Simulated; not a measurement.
# Hg2I4YRu2Ge2, r2SCAN: a self-consistent calculation at fixed positions

Program: an electronic-structure code (development build), plane waves with its own PAW datasets. The cell is a stack of two films. It was generated, and needn't be a real material.

## Input

Lengths are in Å, energies in eV and positions fractional. Keys for the starting density, mixing and convergence are left out.

```yaml
crystal:
  lattice:
    - [4.075055, -0.006642, 0.02809]
    - [-0.006642, 4.349309, 0.044051]
    - [0.117482, 0.184239, 18.118094]
  atoms:
    - { symbol: Hg, position: [0.411953, 0.685486, 0.185891] }
    - { symbol: Hg, position: [0.922737, 0.153356, 0.514687] }
    - { symbol: I, position: [0.416225, 0.213358, 0.284063] }
    - { symbol: I, position: [0.433833, 0.211912, 0.626565] }
    - { symbol: I, position: [0.916259, 0.642752, 0.430128] }
    - { symbol: I, position: [0.900072, 0.714222, 0.083327] }
    - { symbol: "Y", position: [0.392081, 0.908253, 0.836174] }
    - { symbol: Ru, position: [0.464284, 0.425663, 0.961993] }
    - { symbol: Ru, position: [0.988079, 0.86419, 0.954414] }
    - { symbol: Ge, position: [0.923595, 0.376233, 0.910047] }
    - { symbol: Ge, position: [0.88209, 0.502635, 0.765057] }
kpoints:
  mp_grid: { grid: [5, 4, 1], shift: [0.5, 0.5, 0.0] }
magnetization:
  spin_polarized: false
scf:
  occupations: { method: methfessel_paxton, width: 0.0737 }
  lower_state_search: "off"
hamiltonian:
  pseudopotentials: { kind: paw }
  xc: r2scan
basis:
  ecutwfc: 500
```

## Result

- Free energy: -82012.6643 eV per cell, -7455.6968 eV per atom (its zero depends on the PAW datasets)
- Energy extrapolated to zero smearing: -82012.6625 eV per cell
- Valence electrons: 179
- k-points at the start of the run: 10
- Spin: not polarised

Electrons near each atom are the smooth valence density's integral over a sphere (radii in Å: Hg 1.40, I 1.40, Y 1.40, Ru 1.40, Ge 1.40). The spheres may overlap, only waves up to 11 Å⁻¹ are summed, and the values aren't ionic charges.

| Atom | Electrons |
|---|---|
| Hg 1 | 18.64 |
| Hg 2 | 18.63 |
| I 3 | 15.10 |
| I 4 | 15.06 |
| I 5 | 15.15 |
| I 6 | 15.25 |
| Y 7 | 8.85 |
| Ru 8 | 15.38 |
| Ru 9 | 15.51 |
| Ge 10 | 14.05 |
| Ge 11 | 12.70 |

Long-wave Fourier components of the smooth valence density, as its integral over the cell times exp(-iG·r), in electrons:

| h k l | d, Å | Re | Im |
|---|---|---|---|
| 0 0 1 | 18.114 | 21.1 | 2.38 |
| 0 0 2 | 9.057 | 22.8 | 10.6 |
| 0 0 3 | 6.038 | -11.5 | 24.9 |
| 0 0 4 | 4.529 | 12.2 | 22.8 |
| 0 1 0 | 4.349 | -18.6 | -0.99 |
| 0 1 1 | 4.248 | 3.91 | 29.8 |
| 0 1 -1 | 4.209 | -37.4 | 30.3 |
| 1 0 0 | 4.075 | 12.1 | 7.93 |
| 1 0 1 | 3.987 | -12.9 | 11.8 |
| 1 0 -1 | 3.964 | 7.71 | -18.7 |
| 0 1 2 | 3.952 | 10.6 | -8.26 |
| 0 1 -2 | 3.889 | 0.66 | 6.70 |
| 1 0 2 | 3.735 | 33.6 | 39.6 |
| 1 0 -2 | 3.697 | 46.8 | 0.48 |

This state isn't known to be the ground state.
